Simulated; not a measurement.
# W2In6, r2SCAN with spin-orbit coupling: a self-consistent calculation at fixed positions

Program: an electronic-structure code (development build), plane waves with its own PAW datasets. The cell is a known structure type with other elements put in, at an estimated volume. It was generated, and needn't be a real material.

## Input

Lengths are in Å, energies in eV and positions fractional. Keys for the starting density, mixing and convergence are left out.

```yaml
crystal:
  lattice:
    - [2.683801, 4.648476, 0.0]
    - [-2.683801, 4.648476, 0.0]
    - [0.0, 0.0, 5.127017]
  atoms:
    - { symbol: W, position: [0.3333, 0.3334, 0.25] }
    - { symbol: W, position: [0.6666, 0.6667, 0.75] }
    - { symbol: In, position: [0.833, 0.833, 0.25] }
    - { symbol: In, position: [0.167, 0.666, 0.75] }
    - { symbol: In, position: [0.334, 0.833, 0.25] }
    - { symbol: In, position: [0.167, 0.167, 0.75] }
    - { symbol: In, position: [0.833, 0.334, 0.25] }
    - { symbol: In, position: [0.666, 0.167, 0.75] }
kpoints:
  mp_grid: { grid: [4, 4, 4], shift: [0.0, 0.0, 0.5] }
magnetization:
  noncollinear: true
  spin_orbit: true
scf:
  occupations: { method: fermi_dirac }
hamiltonian:
  pseudopotentials: { kind: paw_fr }
  xc: r2scan
basis:
  ecutwfc: 500
```

## Result

- Free energy: -54349.1449 eV per cell, -6793.6431 eV per atom (its zero depends on the PAW datasets)
- Energy extrapolated to zero smearing: -54349.0433 eV per cell
- Valence electrons: 106
- k-points at the start of the run: 14
- Spin: spinor wavefunctions, with every site's spin moment under 0.01 μB

Electrons near each atom are the smooth valence density's integral over a sphere (radii in Å: W 1.40, In 1.40). The spheres may overlap, only waves up to 11 Å⁻¹ are summed, and the values aren't ionic charges.

| Atom | Electrons |
|---|---|
| W 1 | 12.79 |
| W 2 | 12.79 |
| In 3 | 12.07 |
| In 4 | 12.07 |
| In 5 | 12.07 |
| In 6 | 12.07 |
| In 7 | 12.06 |
| In 8 | 12.06 |

Long-wave Fourier components of the smooth valence density, as its integral over the cell times exp(-iG·r), in electrons:

| h k l | d, Å | Re | Im |
|---|---|---|---|
| 1 0 0 | 4.649 | -0.71 | 0.00 |
| 0 1 0 | 4.649 | -0.71 | 0.00 |
| 1 1 0 | 4.649 | -0.71 | 0.00 |
| 1 0 1 | 3.444 | -0.16 | 0.00 |
| 1 0 -1 | 3.444 | 0.16 | 0.00 |
| 0 1 1 | 3.444 | -0.16 | 0.00 |
| 0 1 -1 | 3.444 | 0.16 | 0.00 |
| 1 1 1 | 3.444 | 0.17 | 0.00 |
| 1 1 -1 | 3.444 | -0.17 | 0.00 |
| 1 -1 0 | 2.684 | -0.86 | 0.01 |
| 2 1 0 | 2.684 | -0.86 | 0.00 |
| 1 2 0 | 2.684 | -0.86 | 0.00 |
| 0 0 2 | 2.563 | -51.1 | 0.00 |
| 2 0 0 | 2.324 | -22.5 | 0.00 |

A later search on this cell and these settings reached a lower state, so the state above isn't the ground state.
